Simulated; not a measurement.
# Y4Ge2Si2PrPt2, a composed functional: a self-consistent calculation at fixed positions

Program: an electronic-structure code (development build), plane waves with its own PAW datasets. The cell is a stack of two films. It was generated, and needn't be a real material.

## Input

Lengths are in Å, energies in eV and positions fractional. Keys for the starting density, mixing and convergence are left out.

```yaml
crystal:
  lattice:
    - [6.166853, -0.031909, -0.033826]
    - [0.029033, -5.705464, 0.003242]
    - [-0.043019, -0.004532, 8.115403]
  atoms:
    - { symbol: "Y", position: [0.200284, 0.534215, 0.476826] }
    - { symbol: "Y", position: [0.702372, 0.535539, 0.118893] }
    - { symbol: Ge, position: [0.681366, 0.52187, 0.447216] }
    - { symbol: Ge, position: [0.211754, 0.518934, 0.090759] }
    - { symbol: "Y", position: [0.456849, 0.013677, 0.286547] }
    - { symbol: "Y", position: [0.941994, 0.962054, 0.294987] }
    - { symbol: Si, position: [0.234605, 0.293574, 0.722571] }
    - { symbol: Si, position: [0.909518, 0.320825, 0.839395] }
    - { symbol: Pr, position: [0.07815, 0.792457, 0.806641] }
    - { symbol: Pt, position: [0.560379, 0.042805, 0.784984] }
    - { symbol: Pt, position: [0.582496, 0.580362, 0.787137] }
kpoints:
  mp_grid: { grid: [3, 3, 3], shift: [0.5, 0.0, 0.0] }
magnetization:
  spin_polarized: false
scf:
  occupations: { method: fermi_dirac }
  lower_state_search: "off"
hamiltonian:
  pseudopotentials: { kind: paw }
  xc:
    exchange: { pbe: { weight: 1.0, kappa: 0.538, mu: 0.197 } }
    correlation: lyp
basis:
  ecutwfc: 420
```

## Result

- Free energy: -56959.1378 eV per cell, -5178.1034 eV per atom (its zero depends on the PAW datasets)
- Energy extrapolated to zero smearing: -56958.7989 eV per cell
- Valence electrons: 129
- k-points at the start of the run: 14
- Spin: not polarised

Electrons near each atom are the smooth valence density's integral over a sphere (radii in Å: Y 1.40, Ge 1.40, Si 1.40, Pr 1.40, Pt 1.40). The spheres may overlap, only waves up to 11 Å⁻¹ are summed, and the values aren't ionic charges.

| Atom | Electrons |
|---|---|
| Y 1 | 9.11 |
| Y 2 | 9.03 |
| Ge 3 | 12.88 |
| Ge 4 | 12.84 |
| Y 5 | 8.88 |
| Y 6 | 8.94 |
| Si 7 | 3.65 |
| Si 8 | 3.46 |
| Pr 9 | 10.47 |
| Pt 10 | 16.83 |
| Pt 11 | 16.94 |

Long-wave Fourier components of the smooth valence density, as its integral over the cell times exp(-iG·r), in electrons:

| h k l | d, Å | Re | Im |
|---|---|---|---|
| 0 0 1 | 8.115 | 3.95 | 11.4 |
| 1 0 0 | 6.166 | -19.1 | 7.54 |
| 0 1 0 | 5.705 | -22.7 | 16.0 |
| 1 0 -1 | 4.936 | 5.64 | 10.1 |
| 1 0 1 | 4.884 | -4.49 | -19.4 |
| 0 1 1 | 4.670 | -3.23 | 5.65 |
| 0 1 -1 | 4.665 | 2.84 | -1.79 |
| 1 1 0 | 4.209 | 0.39 | 3.91 |
| 1 -1 0 | 4.167 | 0.93 | -5.14 |
| 0 0 2 | 4.058 | -24.6 | 16.8 |
| 1 1 -1 | 3.747 | -2.35 | 6.92 |
| 1 1 1 | 3.727 | -0.95 | 7.00 |
| 1 -1 -1 | 3.719 | -6.99 | 9.03 |
| 1 -1 1 | 3.694 | -3.07 | 2.97 |

This state isn't known to be the ground state.
